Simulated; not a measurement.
# Ga14Rb2, PBE: a self-consistent calculation at fixed positions

Program: an electronic-structure code (development build), plane waves with its own PAW datasets. The cell is a known structure type with other elements put in, then strained and with its atoms displaced. It was generated, and needn't be a real material.

## Input

Lengths are in Å, energies in eV and positions fractional. Keys for the starting density, mixing and convergence are left out.

```yaml
crystal:
  lattice:
    - [6.486512, -0.052143, 0.021094]
    - [-3.288414, 5.70283, 0.006198]
    - [-3.227458, 1.946603, 9.66321]
  atoms:
    - { symbol: Ga, position: [0.488873, 0.582881, 0.387639] }
    - { symbol: Ga, position: [0.541728, 0.472253, 0.59095] }
    - { symbol: Ga, position: [0.215935, 0.78633, 0.246538] }
    - { symbol: Ga, position: [0.264202, 0.216805, 0.232853] }
    - { symbol: Ga, position: [0.788297, 0.76741, 0.231293] }
    - { symbol: Ga, position: [0.797132, 0.230813, 0.7759] }
    - { symbol: Ga, position: [0.195166, 0.203822, 0.767966] }
    - { symbol: Ga, position: [0.78263, 0.791095, 0.759578] }
    - { symbol: Ga, position: [0.835327, 0.206141, 0.066691] }
    - { symbol: Ga, position: [0.81685, 0.622084, 0.054122] }
    - { symbol: Ga, position: [0.405219, 0.229936, 0.056106] }
    - { symbol: Ga, position: [0.190313, 0.783661, 0.985427] }
    - { symbol: Ga, position: [0.586794, 0.80879, 0.964648] }
    - { symbol: Ga, position: [0.206929, 0.403187, 0.958126] }
    - { symbol: Rb, position: [0.792328, 0.177562, 0.403493] }
    - { symbol: Rb, position: [0.19816, 0.833685, 0.568185] }
kpoints:
  mp_grid: { grid: [3, 3, 2], shift: [0.0, 0.5, 0.5] }
magnetization:
  spin_polarized: false
scf:
  occupations: { method: fermi_dirac }
  lower_state_search: "off"
hamiltonian:
  pseudopotentials: { kind: paw }
  xc: pbe
basis:
  ecutwfc: 420
```

## Result

- Free energy: -59493.6016 eV per cell, -3718.3501 eV per atom (its zero depends on the PAW datasets)
- Energy extrapolated to zero smearing: -59493.5421 eV per cell
- Valence electrons: 200
- k-points at the start of the run: 9
- Spin: not polarised

Electrons near each atom are the smooth valence density's integral over a sphere (radii in Å: Ga 1.40, Rb 1.40). The spheres may overlap, only waves up to 11 Å⁻¹ are summed, and the values aren't ionic charges.

| Atom | Electrons |
|---|---|
| Ga 1 | 12.48 |
| Ga 2 | 12.33 |
| Ga 3 | 12.09 |
| Ga 4 | 12.12 |
| Ga 5 | 12.14 |
| Ga 6 | 11.89 |
| Ga 7 | 11.90 |
| Ga 8 | 11.84 |
| Ga 9 | 12.02 |
| Ga 10 | 12.46 |
| Ga 11 | 12.63 |
| Ga 12 | 12.13 |
| Ga 13 | 12.34 |
| Ga 14 | 12.67 |
| Rb 15 | 7.48 |
| Rb 16 | 7.47 |

Long-wave Fourier components of the smooth valence density, as the integral over the cell of the density times exp(-iG·r), in electrons:

| h k l | d, Å | Re | Im |
|---|---|---|---|
| 0 0 1 | 9.668 | 44.5 | -9.10 |
| 0 1 0 | 5.564 | -7.61 | 4.45 |
| 1 -1 -1 | 5.562 | 4.80 | 1.58 |
| 1 0 0 | 5.501 | -6.43 | 0.31 |
| 0 1 1 | 5.296 | 20.3 | -1.94 |
| 1 -1 0 | 5.286 | 31.9 | 0.07 |
| 1 0 -1 | 5.204 | 24.9 | -7.91 |
| 0 0 2 | 4.834 | 2.51 | -6.05 |
| 1 -1 -2 | 4.461 | 11.8 | 7.81 |
| 0 1 -1 | 4.457 | -6.86 | -3.86 |
| 1 0 1 | 4.447 | 3.34 | 1.88 |
| 0 1 2 | 4.069 | -26.3 | 6.14 |
| 1 -1 1 | 4.061 | -19.6 | 4.52 |
| 1 0 -2 | 4.009 | -22.8 | -2.17 |

This state isn't known to be the ground state.
